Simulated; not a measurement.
# YbGe2Pd2, PBE +U with spin-orbit coupling: a self-consistent calculation at fixed positions

Program: an electronic-structure code (development build), plane waves with its own PAW datasets. The cell matches entry 1540945 of the Crystallography Open Database, at 1.044 times its volume per atom.

## Input

Lengths are in Å, energies in eV and positions fractional. Keys for the starting density, mixing and convergence are left out.

```yaml
crystal:
  lattice:
    - [0.0, 4.345432, 0.0]
    - [4.345432, 0.0, 0.0]
    - [2.172716, 2.172716, -5.072088]
  atoms:
    - { symbol: Yb, position: [0.0, 0.0, 0.0] }
    - { symbol: Ge, position: [0.375, 0.375, 0.25] }
    - { symbol: Ge, position: [0.625, 0.625, 0.75] }
    - { symbol: Pd, position: [0.75, 0.25, 0.5] }
    - { symbol: Pd, position: [0.25, 0.75, 0.5] }
kpoints:
  mp_grid: { grid: [5, 5, 4], shift: [0.0, 0.0, 0.5] }
magnetization:
  noncollinear: true
  spin_orbit: true
scf:
  occupations: { method: fermi_dirac }
hamiltonian:
  pseudopotentials: { kind: paw_fr }
  xc: pbe
  hubbard:
    projectors: all-electron-ortho-atomic
    sites: [{ species: Yb, l: f, u_eff: 1.34 }]
    double_counting: amf
basis:
  ecutwfc: 420
```

## Result

- Free energy: -36354.6399 eV per cell, -7270.9280 eV per atom (its zero depends on the PAW datasets)
- Energy extrapolated to zero smearing: -36354.5380 eV per cell
- Valence electrons: 88
- k-points at the start of the run: 30
- Spin: spinor wavefunctions, with every site's spin moment under 0.01 μB

Electrons near each atom are the smooth valence density's integral over a sphere (radii in Å: Yb 1.40, Ge 1.40, Pd 1.40). The spheres may overlap, only waves up to 11 Å⁻¹ are summed, and the values aren't ionic charges.

| Atom | Electrons |
|---|---|
| Yb 1 | 21.91 |
| Ge 2 | 13.14 |
| Ge 3 | 13.14 |
| Pd 4 | 17.44 |
| Pd 5 | 17.44 |

Eigenvalues of the Hubbard occupation matrices (spin and orbital together):

- Yb 1 4f: 0.95 0.95 0.95 0.95 0.95 0.95 0.96 0.96 1.00 1.00 1.00 1.00 1.00 1.00

Long-wave Fourier components of the smooth valence density, as its integral over the cell times exp(-iG·r), in electrons:

| h k l | d, Å | Re | Im |
|---|---|---|---|
| 0 0 1 | 5.072 | -10.2 | 0.00 |
| 0 1 0 | 3.994 | 3.14 | 0.00 |
| 0 1 1 | 3.994 | 3.14 | 0.00 |
| 1 0 0 | 3.994 | 3.14 | 0.00 |
| 1 0 1 | 3.994 | 3.14 | 0.00 |
| 1 1 1 | 3.073 | 12.4 | 0.00 |
| 1 -1 0 | 3.073 | 12.4 | 0.00 |
| 0 1 2 | 2.669 | 27.9 | 0.00 |
| 0 1 -1 | 2.669 | 27.9 | 0.00 |
| 1 0 2 | 2.669 | 27.9 | 0.00 |
| 1 0 -1 | 2.669 | 27.9 | 0.00 |
| 1 1 0 | 2.628 | 35.7 | 0.00 |
| 1 1 2 | 2.628 | 35.7 | 0.00 |
| 1 -1 1 | 2.628 | 35.7 | 0.00 |

A later search on this cell and these settings reached a state 5.1 meV per atom lower, so the state above isn't the ground state.
